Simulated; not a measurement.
# As12Ir4, PBE: a self-consistent calculation at fixed positions

Program: an electronic-structure code (development build), plane waves with its own PAW datasets. The cell is a known structure type with other elements put in, at an estimated volume. It was generated, and needn't be a real material.

## Input

Lengths are in Å, energies in eV and positions fractional. Keys for the starting density, mixing and convergence are left out.

```yaml
crystal:
  lattice:
    - [-4.240645, 4.240645, 4.240645]
    - [4.240645, -4.240645, 4.240645]
    - [4.240645, 4.240645, -4.240645]
  atoms:
    - { symbol: As, position: [0.5, 0.157, 0.343] }
    - { symbol: As, position: [0.814, 0.157, 0.657] }
    - { symbol: As, position: [0.5, 0.843, 0.657] }
    - { symbol: As, position: [0.186, 0.843, 0.343] }
    - { symbol: As, position: [0.343, 0.5, 0.157] }
    - { symbol: As, position: [0.657, 0.814, 0.157] }
    - { symbol: As, position: [0.657, 0.5, 0.843] }
    - { symbol: As, position: [0.343, 0.186, 0.843] }
    - { symbol: As, position: [0.157, 0.343, 0.5] }
    - { symbol: As, position: [0.157, 0.657, 0.814] }
    - { symbol: As, position: [0.843, 0.657, 0.5] }
    - { symbol: As, position: [0.843, 0.343, 0.186] }
    - { symbol: Ir, position: [0.5, 0.5, 0.5] }
    - { symbol: Ir, position: [0.0, 0.0, 0.5] }
    - { symbol: Ir, position: [0.5, 0.0, 0.0] }
    - { symbol: Ir, position: [0.0, 0.5, 0.0] }
kpoints:
  mp_grid: { grid: [3, 3, 3], shift: [0.5, 0.5, 0.5] }
magnetization:
  spin_polarized: false
scf:
  occupations: { method: gaussian, width: 0.0621 }
  lower_state_search: "off"
hamiltonian:
  pseudopotentials: { kind: paw }
  xc: pbe
basis:
  ecutwfc: 420
```

## Result

- Free energy: -106020.1238 eV per cell, -6626.2577 eV per atom (its zero depends on the PAW datasets)
- Energy extrapolated to zero smearing: -106020.1238 eV per cell
- Valence electrons: 248
- k-points at the start of the run: 4
- Spin: not polarised

Electrons near each atom are the smooth valence density's integral over a sphere (radii in Å: As 1.40, Ir 1.40). The spheres may overlap, only waves up to 11 Å⁻¹ are summed, and the values aren't ionic charges.

| Atom | Electrons |
|---|---|
| As 1 | 14.28 |
| As 2 | 14.28 |
| As 3 | 14.28 |
| As 4 | 14.28 |
| As 5 | 14.28 |
| As 6 | 14.28 |
| As 7 | 14.28 |
| As 8 | 14.28 |
| As 9 | 14.28 |
| As 10 | 14.28 |
| As 11 | 14.28 |
| As 12 | 14.28 |
| Ir 13 | 16.51 |
| Ir 14 | 16.51 |
| Ir 15 | 16.51 |
| Ir 16 | 16.51 |

Long-wave Fourier components of the smooth valence density, as its integral over the cell times exp(-iG·r), in electrons:

| h k l | d, Å | Re | Im |
|---|---|---|---|
| 0 0 1 | 5.997 | -16.2 | 0.00 |
| 0 1 0 | 5.997 | -16.2 | 0.00 |
| 0 1 -1 | 5.997 | -16.2 | 0.00 |
| 1 0 0 | 5.997 | -16.2 | 0.00 |
| 1 0 -1 | 5.997 | -16.2 | 0.00 |
| 1 -1 0 | 5.997 | -16.2 | 0.00 |
| 1 1 -1 | 4.241 | -41.0 | 0.00 |
| 1 -1 1 | 4.241 | -41.0 | 0.00 |
| 1 -1 -1 | 4.241 | -41.0 | 0.00 |
| 0 2 -1 | 3.462 | -13.4 | 0.00 |
| 1 1 0 | 3.462 | -13.4 | 0.00 |
| 1 1 -2 | 3.462 | -13.4 | 0.00 |
| 2 0 -1 | 3.462 | -13.4 | 0.00 |
| 0 1 1 | 3.462 | -13.4 | 0.00 |

This state isn't known to be the ground state.
